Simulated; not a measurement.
# ReF6K2, a composed functional: a self-consistent calculation at fixed positions

Program: an electronic-structure code (development build), plane waves with its own PAW datasets. The cell is a slab in vacuum. It was generated, and needn't be a real material.

## Input

Lengths are in Å, energies in eV and positions fractional. Keys for the starting density, mixing and convergence are left out.

```yaml
crystal:
  lattice:
    - [4.566315, 0.0, 0.0]
    - [0.109856, 5.971398, 0.0]
    - [0.0, 0.0, 17.286728]
  atoms:
    - { symbol: Re, position: [0.992381, 0.042944, 0.023498] }
    - { symbol: F, position: [0.231207, 0.782355, 0.270557] }
    - { symbol: F, position: [0.233708, 0.031032, 0.118351] }
    - { symbol: F, position: [0.235408, 0.286903, 0.272677] }
    - { symbol: F, position: [0.758244, 0.301311, 0.071688] }
    - { symbol: F, position: [0.773573, 0.548092, 0.220963] }
    - { symbol: F, position: [0.768596, 0.807796, 0.072622] }
    - { symbol: K, position: [0.304348, 0.541737, 0.123629] }
    - { symbol: K, position: [0.688745, 0.061983, 0.21482] }
kpoints:
  mp_grid: { grid: [4, 3, 1], shift: [0.5, 0.5, 0.0] }
magnetization:
  spin_polarized: false
scf:
  occupations: { method: fermi_dirac }
  lower_state_search: "off"
hamiltonian:
  pseudopotentials: { kind: paw }
  xc: { exchange: { slater: 0.56, pbe: 0.44 }, correlation: lda }
basis:
  ecutwfc: 420
```

## Result

- Free energy: -18625.5795 eV per cell, -2069.5088 eV per atom (its zero depends on the PAW datasets)
- Energy extrapolated to zero smearing: -18625.2563 eV per cell
- Valence electrons: 75
- k-points at the start of the run: 6
- Spin: not polarised

Electrons near each atom are the smooth valence density's integral over a sphere (radii in Å: Re 1.40, F 0.96, K 1.40). The spheres may overlap, only waves up to 11 Å⁻¹ are summed, and the values aren't ionic charges.

| Atom | Electrons |
|---|---|
| Re 1 | 13.48 |
| F 2 | 6.42 |
| F 3 | 6.65 |
| F 4 | 6.45 |
| F 5 | 6.64 |
| F 6 | 6.48 |
| F 7 | 6.66 |
| K 8 | 7.81 |
| K 9 | 7.81 |

Long-wave Fourier components of the smooth valence density, as the integral over the cell of the density times exp(-iG·r), in electrons:

| h k l | d, Å | Re | Im |
|---|---|---|---|
| 0 0 1 | 17.287 | 39.4 | -48.5 |
| 0 0 2 | 8.643 | -5.06 | -31.8 |
| 0 1 0 | 5.971 | 11.8 | -3.52 |
| 0 0 3 | 5.762 | 1.96 | -5.08 |
| 0 1 1 | 5.644 | 11.3 | -4.41 |
| 0 1 -1 | 5.644 | 12.7 | -1.74 |
| 0 1 2 | 4.913 | 10.7 | -6.32 |
| 0 1 -2 | 4.913 | 12.1 | 1.04 |
| 1 0 0 | 4.566 | 10.3 | 0.46 |
| 1 0 1 | 4.414 | 6.68 | 6.24 |
| 1 0 -1 | 4.414 | 13.3 | 7.83 |
| 0 0 4 | 4.322 | 12.7 | -16.7 |
| 0 1 3 | 4.146 | 8.14 | -8.20 |
| 0 1 -3 | 4.146 | 9.85 | 2.75 |

This state isn't known to be the ground state.
